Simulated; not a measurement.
# Tl, a composed functional: a self-consistent calculation at fixed positions

Program: an electronic-structure code (development build), plane waves with its own PAW datasets. The cell is a known structure type with other elements put in, at an estimated volume. It was generated, and needn't be a real material.

## Input

Lengths are in Å, energies in eV and positions fractional. Keys for the starting density, mixing and convergence are left out.

```yaml
crystal:
  lattice:
    - [-2.455679, 2.455679, 2.455679]
    - [2.455679, -2.455679, 2.455679]
    - [2.455679, 2.455679, -2.455679]
  atoms:
    - { symbol: Tl, position: [0.0, 0.0, 0.0] }
kpoints:
  mp_grid: { grid: [3, 3, 3], shift: [0, 0, 0] }
magnetization:
  spin_polarized: false
scf:
  occupations: { method: fermi_dirac }
hamiltonian:
  pseudopotentials: { kind: paw }
  xc:
    exchange: pbe
    correlation: pbe
    exx: { coeff: 0.354, omega: 0.32 }
basis:
  ecutwfc: 420
```

## Result

The hybrid ran on the mesh above. Its free energy and density were then corrected to a 5×5×5 mesh, by adding the change that a PBE run showed between the two meshes.

- Free energy: -11448.4258 eV per cell, -11448.4258 eV per atom (its zero depends on the PAW datasets)
- Valence electrons: 13
- k-points at the start of the run: 4
- Spin: not polarised

Electrons near each atom are the smooth valence density's integral over a sphere (radii in Å: Tl 1.40). The spheres may overlap, only waves up to 11 Å⁻¹ are summed, and the values aren't ionic charges.

| Atom | Electrons |
|---|---|
| Tl 1 | 11.11 |

Long-wave Fourier components of the smooth valence density, as its integral over the cell times exp(-iG·r), in electrons:

| h k l | d, Å | Re | Im |
|---|---|---|---|
| 0 0 1 | 3.473 | 7.91 | 0.00 |
| 0 1 0 | 3.473 | 7.91 | 0.00 |
| 0 1 -1 | 3.473 | 7.91 | 0.00 |
| 1 0 0 | 3.473 | 7.91 | 0.00 |
| 1 0 -1 | 3.473 | 7.91 | 0.00 |
| 1 -1 0 | 3.473 | 7.91 | 0.00 |
| 1 1 -1 | 2.456 | 5.45 | 0.00 |
| 1 -1 1 | 2.456 | 5.45 | 0.00 |
| 1 -1 -1 | 2.456 | 5.45 | 0.00 |
| 0 1 1 | 2.005 | 3.90 | 0.00 |
| 0 1 -2 | 2.005 | 3.90 | 0.00 |
| 0 2 -1 | 2.005 | 3.90 | 0.00 |
| 1 0 1 | 2.005 | 3.90 | 0.00 |
| 1 0 -2 | 2.005 | 3.90 | 0.00 |

This state isn't known to be the ground state.
